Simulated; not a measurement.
# NiCl, revPBE: a self-consistent calculation at fixed positions

Program: an electronic-structure code (development build), plane waves with its own PAW datasets. The cell is a known structure type with other elements put in, at an estimated volume. It was generated, and needn't be a real material.

## Input

Lengths are in Å, energies in eV and positions fractional. Keys for the starting density, mixing and convergence are left out.

```yaml
crystal:
  lattice:
    - [4.006061, 0.0, 0.0]
    - [0.0, 4.006061, 0.0]
    - [0.0, 0.0, 4.006061]
  atoms:
    - { symbol: Ni, position: [0.0, 0.0, 0.0] }
    - { symbol: Cl, position: [0.5, 0.5, 0.5] }
kpoints:
  mp_grid: { grid: [5, 5, 5], shift: [0.0, 0.0, 0.0] }
magnetization:
  spin_polarized: false
scf:
  occupations: { method: fermi_dirac }
  lower_state_search: "off"
hamiltonian:
  pseudopotentials: { kind: paw }
  xc: revpbe
basis:
  ecutwfc: 420
```

## Result

- Free energy: -6923.1260 eV per cell, -3461.5630 eV per atom (its zero depends on the PAW datasets)
- Energy extrapolated to zero smearing: -6922.9740 eV per cell
- Valence electrons: 25
- k-points at the start of the run: 10
- Spin: not polarised

Electrons near each atom are the smooth valence density's integral over a sphere (radii in Å: Ni 1.38, Cl 1.28). The spheres may overlap, only waves up to 11 Å⁻¹ are summed, and the values aren't ionic charges.

| Atom | Electrons |
|---|---|
| Ni 1 | 16.58 |
| Cl 2 | 6.06 |

Long-wave Fourier components of the smooth valence density, as its integral over the cell times exp(-iG·r), in electrons:

| h k l | d, Å | Re | Im |
|---|---|---|---|
| 0 0 1 | 4.006 | 10.2 | 0.00 |
| 0 1 0 | 4.006 | 10.2 | 0.00 |
| 1 0 0 | 4.006 | 10.2 | 0.00 |
| 0 1 1 | 2.833 | 16.4 | 0.00 |
| 0 1 -1 | 2.833 | 16.4 | 0.00 |
| 1 0 1 | 2.833 | 16.4 | 0.00 |
| 1 0 -1 | 2.833 | 16.4 | 0.00 |
| 1 1 0 | 2.833 | 16.4 | 0.00 |
| 1 -1 0 | 2.833 | 16.4 | 0.00 |
| 1 1 1 | 2.313 | 9.79 | 0.00 |
| 1 1 -1 | 2.313 | 9.79 | 0.00 |
| 1 -1 1 | 2.313 | 9.79 | 0.00 |
| 1 -1 -1 | 2.313 | 9.79 | 0.00 |
| 0 0 2 | 2.003 | 12.1 | 0.00 |

This state isn't known to be the ground state.
